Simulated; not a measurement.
# Ir6Hf2B8, PBE: a self-consistent calculation at fixed positions

Program: an electronic-structure code (development build), plane waves with its own PAW datasets. The cell matches entry 2105436 of the Crystallography Open Database, at 1.019 times its volume per atom.

## Input

Lengths are in Å, energies in eV and positions fractional. Keys for the starting density, mixing and convergence are left out.

```yaml
crystal:
  lattice:
    - [7.596431, 0.0, 0.0]
    - [-3.798216, 6.578703, 0.0]
    - [0.0, 0.0, 3.509374]
  atoms:
    - { symbol: Ir, position: [0.0734, 0.3285, 0.25] }
    - { symbol: Ir, position: [0.7449, 0.0734, 0.75] }
    - { symbol: Ir, position: [0.6715, 0.7449, 0.25] }
    - { symbol: Ir, position: [0.9266, 0.6715, 0.75] }
    - { symbol: Ir, position: [0.2551, 0.9266, 0.25] }
    - { symbol: Ir, position: [0.3285, 0.2551, 0.75] }
    - { symbol: Hf, position: [0.3333, 0.6667, 0.75] }
    - { symbol: Hf, position: [0.6666, 0.3333, 0.25] }
    - { symbol: B, position: [0.0, 0.0, 0.0] }
    - { symbol: B, position: [0.0, 0.0, 0.5] }
    - { symbol: B, position: [0.395, 0.439, 0.25] }
    - { symbol: B, position: [0.956, 0.395, 0.75] }
    - { symbol: B, position: [0.561, 0.956, 0.25] }
    - { symbol: B, position: [0.605, 0.561, 0.75] }
    - { symbol: B, position: [0.044, 0.605, 0.25] }
    - { symbol: B, position: [0.439, 0.044, 0.75] }
kpoints:
  mp_grid: { grid: [3, 3, 5], shift: [0.0, 0.0, 0.0] }
magnetization:
  spin_polarized: false
scf:
  occupations: { method: fermi_dirac }
  lower_state_search: "off"
hamiltonian:
  pseudopotentials: { kind: paw }
  xc: pbe
basis:
  ecutwfc: 420
```

## Result

- Free energy: -104310.0685 eV per cell, -6519.3793 eV per atom (its zero depends on the PAW datasets)
- Energy extrapolated to zero smearing: -104309.9990 eV per cell
- Valence electrons: 178
- k-points at the start of the run: 15
- Spin: not polarised

Electrons near each atom are the smooth valence density's integral over a sphere (radii in Å: Ir 1.40, Hf 1.40, B 1.15). The spheres may overlap, only waves up to 11 Å⁻¹ are summed, and the values aren't ionic charges.

| Atom | Electrons |
|---|---|
| Ir 1 | 16.45 |
| Ir 2 | 16.45 |
| Ir 3 | 16.45 |
| Ir 4 | 16.45 |
| Ir 5 | 16.45 |
| Ir 6 | 16.45 |
| Hf 7 | 24.12 |
| Hf 8 | 24.12 |
| B 9 | 3.10 |
| B 10 | 3.10 |
| B 11 | 3.24 |
| B 12 | 3.24 |
| B 13 | 3.24 |
| B 14 | 3.24 |
| B 15 | 3.24 |
| B 16 | 3.24 |

Long-wave Fourier components of the smooth valence density, as its integral over the cell times exp(-iG·r), in electrons:

| h k l | d, Å | Re | Im |
|---|---|---|---|
| 0 1 0 | 6.579 | -10.6 | 0.00 |
| 1 -1 0 | 6.579 | -10.6 | -0.01 |
| 1 0 0 | 6.579 | -10.6 | -0.01 |
| 1 -2 0 | 3.798 | 8.94 | 0.01 |
| 1 1 0 | 3.798 | 8.94 | 0.01 |
| 2 -1 0 | 3.798 | 8.94 | 0.03 |
| 0 2 0 | 3.289 | -30.0 | 0.00 |
| 2 -2 0 | 3.289 | -30.0 | -0.01 |
| 2 0 0 | 3.289 | -30.0 | -0.01 |
| 0 1 1 | 3.096 | -17.6 | 0.00 |
| 0 1 -1 | 3.096 | 17.6 | 0.00 |
| 1 -1 1 | 3.096 | -17.6 | -0.01 |
| 1 -1 -1 | 3.096 | 17.6 | 0.01 |
| 1 0 1 | 3.096 | 17.6 | 0.01 |

This state isn't known to be the ground state.
